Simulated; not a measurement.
# Tb2Si4Cr4, PBE: a self-consistent calculation at fixed positions

Program: an electronic-structure code (development build), plane waves with its own PAW datasets. The cell is a crystal's, with a point defect. It was generated, and needn't be a real material.

## Input

Lengths are in Å, energies in eV and positions fractional. Keys for the starting density, mixing and convergence are left out.

```yaml
crystal:
  lattice:
    - [6.030597, 3.526036, 0.073412]
    - [-2.046323, 3.588605, 0.01196]
    - [0.053345, 0.054777, 7.016377]
  atoms:
    - { symbol: Tb, position: [0.991229, 0.993074, 0.989718] }
    - { symbol: Tb, position: [0.506204, 0.514159, 0.007282] }
    - { symbol: Si, position: [0.169676, 0.4962, 0.268189] }
    - { symbol: Si, position: [0.682813, 0.005397, 0.27366] }
    - { symbol: Si, position: [0.348206, 0.000748, 0.737133] }
    - { symbol: Cr, position: [0.832105, 0.525216, 0.738561] }
    - { symbol: Cr, position: [0.163442, 0.505679, 0.649943] }
    - { symbol: Cr, position: [0.666268, 0.017252, 0.650648] }
    - { symbol: Cr, position: [0.317243, 0.999671, 0.369158] }
    - { symbol: Si, position: [0.832771, 0.472046, 0.350299] }
kpoints:
  mp_grid: { grid: [3, 4, 3], shift: [0.0, 0.0, 0.0] }
magnetization:
  spin_polarized: false
scf:
  occupations: { method: fermi_dirac }
  lower_state_search: "off"
hamiltonian:
  pseudopotentials: { kind: paw }
  xc: pbe
basis:
  ecutwfc: 420
```

## Result

- Free energy: -35928.4812 eV per cell, -3592.8481 eV per atom (its zero depends on the PAW datasets)
- Energy extrapolated to zero smearing: -35927.5298 eV per cell
- Valence electrons: 110
- k-points at the start of the run: 19
- Spin: not polarised

Electrons near each atom are the smooth valence density's integral over a sphere (radii in Å: Tb 1.40, Si 1.40, Cr 1.40). The spheres may overlap, only waves up to 11 Å⁻¹ are summed, and the values aren't ionic charges.

| Atom | Electrons |
|---|---|
| Tb 1 | 16.86 |
| Tb 2 | 16.84 |
| Si 3 | 3.50 |
| Si 4 | 3.50 |
| Si 5 | 3.53 |
| Cr 6 | 13.45 |
| Cr 7 | 13.20 |
| Cr 8 | 13.34 |
| Cr 9 | 13.20 |
| Si 10 | 3.34 |

Long-wave Fourier components of the smooth valence density, as its integral over the cell times exp(-iG·r), in electrons:

| h k l | d, Å | Re | Im |
|---|---|---|---|
| 0 0 1 | 7.015 | 6.20 | 18.9 |
| 1 0 0 | 6.984 | 1.21 | 1.41 |
| 1 0 1 | 5.002 | -12.4 | 15.5 |
| 1 0 -1 | 4.898 | 16.7 | -1.71 |
| 0 1 0 | 4.131 | 0.25 | 2.37 |
| 1 1 0 | 3.572 | 3.07 | 0.75 |
| 0 1 1 | 3.568 | -6.82 | -11.3 |
| 0 1 -1 | 3.551 | -4.14 | 15.7 |
| 1 -1 0 | 3.539 | 2.96 | -0.94 |
| 0 0 2 | 3.508 | 3.16 | -8.22 |
| 2 0 0 | 3.492 | 0.62 | -0.81 |
| 1 1 1 | 3.204 | 22.0 | -12.7 |
| 1 -1 1 | 3.167 | 26.4 | -9.70 |
| 1 1 -1 | 3.163 | 43.3 | 5.82 |

This state isn't known to be the ground state.
